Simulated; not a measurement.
# Br2N2Hf2, r2SCAN: a self-consistent calculation at fixed positions

Program: an electronic-structure code (development build), plane waves with its own PAW datasets. The cell is strained, with displaced atoms. It was generated, and needn't be a real material.

## Input

Lengths are in Å, energies in eV and positions fractional. Keys for the starting density, mixing and convergence are left out.

```yaml
crystal:
  lattice:
    - [4.051899, -0.003438, 0.005736]
    - [-0.002974, 3.520746, -0.001884]
    - [0.012045, -0.004574, 8.575495]
  atoms:
    - { symbol: Br, position: [0.251762, 0.251062, 0.333481] }
    - { symbol: Br, position: [0.753435, 0.749582, 0.675474] }
    - { symbol: "N", position: [0.255313, 0.24159, 0.963673] }
    - { symbol: "N", position: [0.743933, 0.744903, 0.040834] }
    - { symbol: Hf, position: [0.217504, 0.76301, 0.102733] }
    - { symbol: Hf, position: [0.732635, 0.257682, 0.895705] }
kpoints:
  mp_grid: { grid: [5, 5, 2], shift: [0.0, 0.0, 0.0] }
magnetization:
  spin_polarized: false
scf:
  occupations: { method: fermi_dirac }
  lower_state_search: "off"
hamiltonian:
  pseudopotentials: { kind: paw }
  xc: r2scan
basis:
  ecutwfc: 500
```

## Result

- Free energy: -37832.4608 eV per cell, -6305.4101 eV per atom (its zero depends on the PAW datasets)
- Energy extrapolated to zero smearing: -37832.4608 eV per cell
- Valence electrons: 76
- k-points at the start of the run: 26
- Spin: not polarised

Electrons near each atom are the smooth valence density's integral over a sphere (radii in Å: Br 1.40, N 1.02, Hf 1.40). The spheres may overlap, only waves up to 11 Å⁻¹ are summed, and the values aren't ionic charges.

| Atom | Electrons |
|---|---|
| Br 1 | 6.21 |
| Br 2 | 6.25 |
| N 3 | 5.16 |
| N 4 | 5.15 |
| Hf 5 | 24.40 |
| Hf 6 | 24.37 |

Long-wave Fourier components of the smooth valence density, as its integral over the cell times exp(-iG·r), in electrons:

| h k l | d, Å | Re | Im |
|---|---|---|---|
| 0 0 1 | 8.575 | 42.2 | 0.20 |
| 0 0 2 | 4.288 | 13.8 | 0.20 |
| 1 0 0 | 4.052 | 1.65 | 0.30 |
| 1 0 1 | 3.667 | -26.9 | -3.24 |
| 1 0 -1 | 3.659 | 29.2 | 3.80 |
| 0 1 0 | 3.521 | 0.69 | -0.04 |
| 0 1 -1 | 3.258 | -17.3 | 1.57 |
| 0 1 1 | 3.256 | 18.5 | -1.12 |
| 1 0 2 | 2.949 | -24.6 | -5.82 |
| 1 0 -2 | 2.941 | 25.1 | 4.59 |
| 0 0 3 | 2.858 | -2.13 | -0.85 |
| 0 1 -2 | 2.722 | -38.0 | 1.90 |
| 0 1 2 | 2.720 | 38.4 | -1.91 |
| 1 -1 0 | 2.660 | -20.2 | -7.34 |

This state isn't known to be the ground state.
